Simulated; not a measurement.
# SbPd3, PBE0: a self-consistent calculation at fixed positions

Program: an electronic-structure code (development build), plane waves with its own PAW datasets. The cell is a known structure type with other elements put in, at an estimated volume. It was generated, and needn't be a real material.

## Input

Lengths are in Å, energies in eV and positions fractional. Keys for the starting density, mixing and convergence are left out.

```yaml
crystal:
  lattice:
    - [0.0, 4.103415, 0.0]
    - [4.103415, 0.0, 0.0]
    - [2.051707, 2.051707, -3.709998]
  atoms:
    - { symbol: Sb, position: [0.0, 0.0, 0.0] }
    - { symbol: Pd, position: [0.75, 0.25, 0.5] }
    - { symbol: Pd, position: [0.25, 0.75, 0.5] }
    - { symbol: Pd, position: [0.5, 0.5, 0.0] }
kpoints:
  mp_grid: { grid: [3, 3, 3], shift: [0, 0, 0] }
magnetization:
  spin_polarized: false
scf:
  occupations: { method: fermi_dirac }
hamiltonian:
  pseudopotentials: { kind: paw }
  xc: pbe0
basis:
  ecutwfc: 420
```

## Result

The hybrid ran on the mesh above. Its free energy and density were then corrected to a 5×5×5 mesh, by adding the change that a PBE run showed between the two meshes.

- Free energy: -27414.0964 eV per cell, -6853.5241 eV per atom (its zero depends on the PAW datasets)
- Valence electrons: 69
- k-points at the start of the run: 6
- Spin: not polarised

Electrons near each atom are the smooth valence density's integral over a sphere (radii in Å: Sb 1.40, Pd 1.40). The spheres may overlap, only waves up to 11 Å⁻¹ are summed, and the values aren't ionic charges.

| Atom | Electrons |
|---|---|
| Sb 1 | 13.15 |
| Pd 2 | 17.50 |
| Pd 3 | 17.50 |
| Pd 4 | 17.49 |

Long-wave Fourier components of the smooth valence density, as its integral over the cell times exp(-iG·r), in electrons:

| h k l | d, Å | Re | Im |
|---|---|---|---|
| 0 0 1 | 3.710 | -3.22 | 0.00 |
| 0 1 0 | 3.591 | -3.18 | 0.00 |
| 0 1 1 | 3.591 | -3.18 | 0.00 |
| 1 0 0 | 3.591 | -3.18 | 0.00 |
| 1 0 1 | 3.591 | -3.18 | 0.00 |
| 1 1 1 | 2.902 | -2.79 | 0.00 |
| 1 -1 0 | 2.902 | -2.79 | 0.00 |
| 1 1 0 | 2.286 | 33.5 | 0.00 |
| 1 1 2 | 2.286 | 33.5 | 0.00 |
| 1 -1 1 | 2.286 | 33.5 | 0.00 |
| 1 -1 -1 | 2.286 | 33.5 | 0.00 |
| 0 1 2 | 2.118 | -1.85 | 0.00 |
| 1 0 2 | 2.118 | -1.85 | 0.00 |
| 1 0 -1 | 2.118 | -1.85 | 0.00 |

This state isn't known to be the ground state.
